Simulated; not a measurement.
# Si4Dy2Au4, r2SCAN: a self-consistent calculation at fixed positions

Program: an electronic-structure code (development build), plane waves with its own PAW datasets. The cell matches entry 1510391 of the Crystallography Open Database, at 0.980 times its volume per atom.

## Input

Lengths are in Å, energies in eV and positions fractional. Keys for the starting density, mixing and convergence are left out.

```yaml
crystal:
  lattice:
    - [0.0, 0.0, 10.08134453]
    - [-4.18946909, 4.18946909, 0.0]
    - [2.09473454, 2.09473454, -5.04067227]
  atoms:
    - { symbol: Si, position: [0.39, 0.0, 0.0] }
    - { symbol: Si, position: [0.89, 0.5, 0.0] }
    - { symbol: Si, position: [0.11, 0.5, 0.0] }
    - { symbol: Si, position: [0.61, 0.0, 0.0] }
    - { symbol: Dy, position: [0.0, 0.0, 0.0], spin: 5.0 }
    - { symbol: Dy, position: [0.5, 0.5, 0.0], spin: 5.0 }
    - { symbol: Au, position: [0.0, 0.75, 0.5] }
    - { symbol: Au, position: [0.5, 0.25, 0.5] }
    - { symbol: Au, position: [0.0, 0.25, 0.5] }
    - { symbol: Au, position: [0.5, 0.75, 0.5] }
kpoints:
  mp_grid: { grid: [4, 3, 6], shift: [0.0, 0.5, 0.0] }
magnetization:
  spin_polarized: true
scf:
  occupations: { method: fermi_dirac }
hamiltonian:
  pseudopotentials: { kind: paw }
  xc: r2scan
basis:
  ecutwfc: 500
```

## Result

- Free energy: -76452.6235 eV per cell, -7645.2624 eV per atom (its zero depends on the PAW datasets)
- Energy extrapolated to zero smearing: -76452.4861 eV per cell
- Valence electrons: 132
- k-points at the start of the run: 38 (the crystal's symmetry wasn't imposed)
- Spin: collinear
- Total spin moment of the cell: about 9.2 μB

Electrons near each atom are the smooth valence density's integral over a sphere (radii in Å: Si 1.40, Dy 1.40, Au 1.40). The spheres may overlap, only waves up to 11 Å⁻¹ are summed, and the values aren't ionic charges. The spin moments are the program's own, from other spheres that don't overlap.

| Atom | Electrons | Spin moment, μB |
|---|---|---|
| Si 1 | 3.77 | -0.01 |
| Si 2 | 3.77 | -0.01 |
| Si 3 | 3.77 | -0.01 |
| Si 4 | 3.77 | -0.01 |
| Dy 5 | 17.80 | 4.62 |
| Dy 6 | 17.80 | 4.62 |
| Au 7 | 18.14 | 0.00 |
| Au 8 | 18.14 | 0.00 |
| Au 9 | 18.14 | 0.00 |
| Au 10 | 18.14 | 0.00 |

Long-wave Fourier components of the smooth valence density, as its integral over the cell times exp(-iG·r), in electrons:

| h k l | d, Å | Re | Im |
|---|---|---|---|
| 2 0 -1 | 5.041 | -28.3 | 0.00 |
| 1 1 -1 | 3.869 | 23.6 | 0.00 |
| 1 -1 -1 | 3.869 | 23.6 | 0.00 |
| 1 1 0 | 3.869 | 23.6 | 0.00 |
| 1 -1 0 | 3.869 | 23.6 | 0.00 |
| 0 2 0 | 2.962 | -17.4 | 0.00 |
| 0 0 1 | 2.962 | -17.4 | 0.00 |
| 3 -1 -2 | 2.621 | 23.8 | 0.00 |
| 3 1 -2 | 2.621 | 23.8 | 0.00 |
| 3 1 -1 | 2.621 | 23.8 | 0.00 |
| 3 -1 -1 | 2.621 | 23.8 | 0.00 |
| 2 2 -1 | 2.554 | 62.5 | 0.00 |
| 2 -2 -1 | 2.554 | 62.5 | 0.00 |
| 2 0 -2 | 2.554 | 62.5 | 0.00 |

This state isn't known to be the ground state. An open f shell has many self-consistent states, and a run often ends in a higher one.
